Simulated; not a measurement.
# SrAs4Rh6, r2SCAN: a self-consistent calculation at fixed positions

Program: an electronic-structure code (development build), plane waves with its own PAW datasets. The cell is strained, with displaced atoms. It was generated, and needn't be a real material.

## Input

Lengths are in Å, energies in eV and positions fractional. Keys for the starting density, mixing and convergence are left out.

```yaml
crystal:
  lattice:
    - [7.231573, -0.035049, 0.027576]
    - [-3.64614, 6.259778, -0.013534]
    - [0.014614, 0.000156, 3.824665]
  atoms:
    - { symbol: Sr, position: [0.974379, 0.058336, 0.014839] }
    - { symbol: As, position: [0.793425, 0.218233, 0.484969] }
    - { symbol: As, position: [0.436575, 0.208225, 0.54014] }
    - { symbol: As, position: [0.849148, 0.627128, 0.615079] }
    - { symbol: Rh, position: [0.540335, 0.430569, 0.021093] }
    - { symbol: Rh, position: [0.938214, 0.421029, 0.02354] }
    - { symbol: Rh, position: [0.570217, 0.126232, 0.982774] }
    - { symbol: As, position: [0.284587, 0.604146, 0.961252] }
    - { symbol: Rh, position: [0.222711, 0.803672, 0.542007] }
    - { symbol: Rh, position: [0.592321, 0.816074, 0.545588] }
    - { symbol: Rh, position: [0.142395, 0.358204, 0.548629] }
kpoints:
  mp_grid: { grid: [3, 3, 5], shift: [0.5, 0.5, 0.5] }
magnetization:
  spin_polarized: false
scf:
  occupations: { method: fermi_dirac }
  lower_state_search: "off"
hamiltonian:
  pseudopotentials: { kind: paw }
  xc: r2scan
basis:
  ecutwfc: 500
```

## Result

- Free energy: -61503.8923 eV per cell, -5591.2629 eV per atom (its zero depends on the PAW datasets)
- Energy extrapolated to zero smearing: -61503.8114 eV per cell
- Valence electrons: 172
- k-points at the start of the run: 23
- Spin: not polarised

Electrons near each atom are the smooth valence density's integral over a sphere (radii in Å: Sr 1.40, As 1.40, Rh 1.40). The spheres may overlap, only waves up to 11 Å⁻¹ are summed, and the values aren't ionic charges.

| Atom | Electrons |
|---|---|
| Sr 1 | 8.39 |
| As 2 | 15.40 |
| As 3 | 14.89 |
| As 4 | 14.33 |
| Rh 5 | 16.65 |
| Rh 6 | 17.25 |
| Rh 7 | 17.10 |
| As 8 | 14.94 |
| Rh 9 | 16.48 |
| Rh 10 | 16.28 |
| Rh 11 | 16.98 |

Long-wave Fourier components of the smooth valence density, as its integral over the cell times exp(-iG·r), in electrons:

| h k l | d, Å | Re | Im |
|---|---|---|---|
| 1 -1 0 | 6.284 | -31.6 | 5.00 |
| 0 1 0 | 6.242 | -21.1 | -19.2 |
| 1 0 0 | 6.231 | -10.8 | 4.39 |
| 0 0 1 | 3.825 | -12.9 | 20.3 |
| 1 -2 0 | 3.622 | -0.28 | -5.96 |
| 2 -1 0 | 3.616 | 0.15 | 14.2 |
| 1 1 0 | 3.592 | -2.95 | 8.00 |
| 1 -1 1 | 3.277 | 1.30 | -2.14 |
| 1 0 1 | 3.269 | -2.38 | 2.77 |
| 0 1 1 | 3.261 | -25.0 | -14.4 |
| 0 1 -1 | 3.261 | -7.36 | -8.52 |
| 1 -1 -1 | 3.257 | -3.49 | -0.14 |
| 1 0 -1 | 3.250 | -8.88 | 4.51 |
| 2 -2 0 | 3.142 | -11.4 | -6.81 |

This state isn't known to be the ground state.
